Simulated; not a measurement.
# Ca2Mo2O8, a composed functional: a self-consistent calculation at fixed positions

Program: an electronic-structure code (development build), plane waves with its own PAW datasets. The cell matches entry 8100225 of the Crystallography Open Database, at 1.017 times its volume per atom.

## Input

Lengths are in Å, energies in eV and positions fractional. Keys for the starting density, mixing and convergence are left out.

```yaml
crystal:
  lattice:
    - [-2.5741057, 5.41432447, 2.56815252]
    - [2.48830754, -5.41432447, 2.56815252]
    - [2.5741057, 5.41432447, -2.56815252]
  atoms:
    - { symbol: Ca, position: [0.6117, 0.25, 0.8617] }
    - { symbol: Ca, position: [0.3883, 0.75, 0.1383] }
    - { symbol: Mo, position: [0.1216, 0.25, 0.3716] }
    - { symbol: Mo, position: [0.8784, 0.75, 0.6284] }
    - { symbol: O, position: [0.1755, 0.118, 0.8695] }
    - { symbol: O, position: [0.7515, 0.382, 0.5575] }
    - { symbol: O, position: [0.8245, 0.882, 0.1305] }
    - { symbol: O, position: [0.2485, 0.618, 0.4425] }
    - { symbol: O, position: [0.0418, 0.324, 0.7178] }
    - { symbol: O, position: [0.3938, 0.176, 0.2178] }
    - { symbol: O, position: [0.9582, 0.676, 0.2822] }
    - { symbol: O, position: [0.6062, 0.824, 0.7822] }
kpoints:
  mp_grid: { grid: [4, 5, 4], shift: [0.0, 0.5, 0.0] }
magnetization:
  spin_polarized: false
scf:
  occupations: { method: gaussian, width: 0.1257 }
  lower_state_search: "off"
hamiltonian:
  pseudopotentials: { kind: paw }
  xc:
    exchange: { pbe: { weight: 1.0, kappa: 1.128, mu: 0.2036 } }
    correlation: lda
basis:
  ecutwfc: 420
```

## Result

- Free energy: -18270.1217 eV per cell, -1522.5101 eV per atom (its zero depends on the PAW datasets)
- Energy extrapolated to zero smearing: -18270.1217 eV per cell
- Valence electrons: 96
- k-points at the start of the run: 42
- Spin: not polarised

Electrons near each atom are the smooth valence density's integral over a sphere (radii in Å: Ca 1.40, Mo 1.40, O 0.95). The spheres may overlap, only waves up to 11 Å⁻¹ are summed, and the values aren't ionic charges.

| Atom | Electrons |
|---|---|
| Ca 1 | 8.61 |
| Ca 2 | 8.61 |
| Mo 3 | 14.98 |
| Mo 4 | 14.98 |
| O 5 | 6.04 |
| O 6 | 6.04 |
| O 7 | 6.04 |
| O 8 | 6.04 |
| O 9 | 5.74 |
| O 10 | 5.74 |
| O 11 | 5.74 |
| O 12 | 5.74 |

Long-wave Fourier components of the smooth valence density, as the integral over the cell of the density times exp(-iG·r), in electrons:

| h k l | d, Å | Re | Im |
|---|---|---|---|
| 1 -1 1 | 5.414 | 2.73 | 0.00 |
| 0 1 -1 | 4.641 | 10.5 | 0.00 |
| 1 0 0 | 4.641 | 10.5 | 0.00 |
| 0 0 1 | 4.585 | -7.30 | 0.00 |
| 1 -1 0 | 4.585 | 7.30 | 0.00 |
| 2 -1 0 | 3.018 | 27.5 | 0.00 |
| 0 1 -2 | 3.018 | -27.5 | 0.00 |
| 1 0 1 | 2.984 | -27.1 | 0.00 |
| 1 -2 1 | 2.984 | 27.1 | 0.00 |
| 2 -1 1 | 2.953 | -5.44 | 0.00 |
| 1 -2 2 | 2.953 | -5.44 | 0.00 |
| 1 -1 2 | 2.939 | -7.82 | 0.00 |
| 2 -2 1 | 2.939 | 7.82 | 0.00 |
| 2 -2 2 | 2.707 | -1.41 | 0.00 |

This state isn't known to be the ground state.
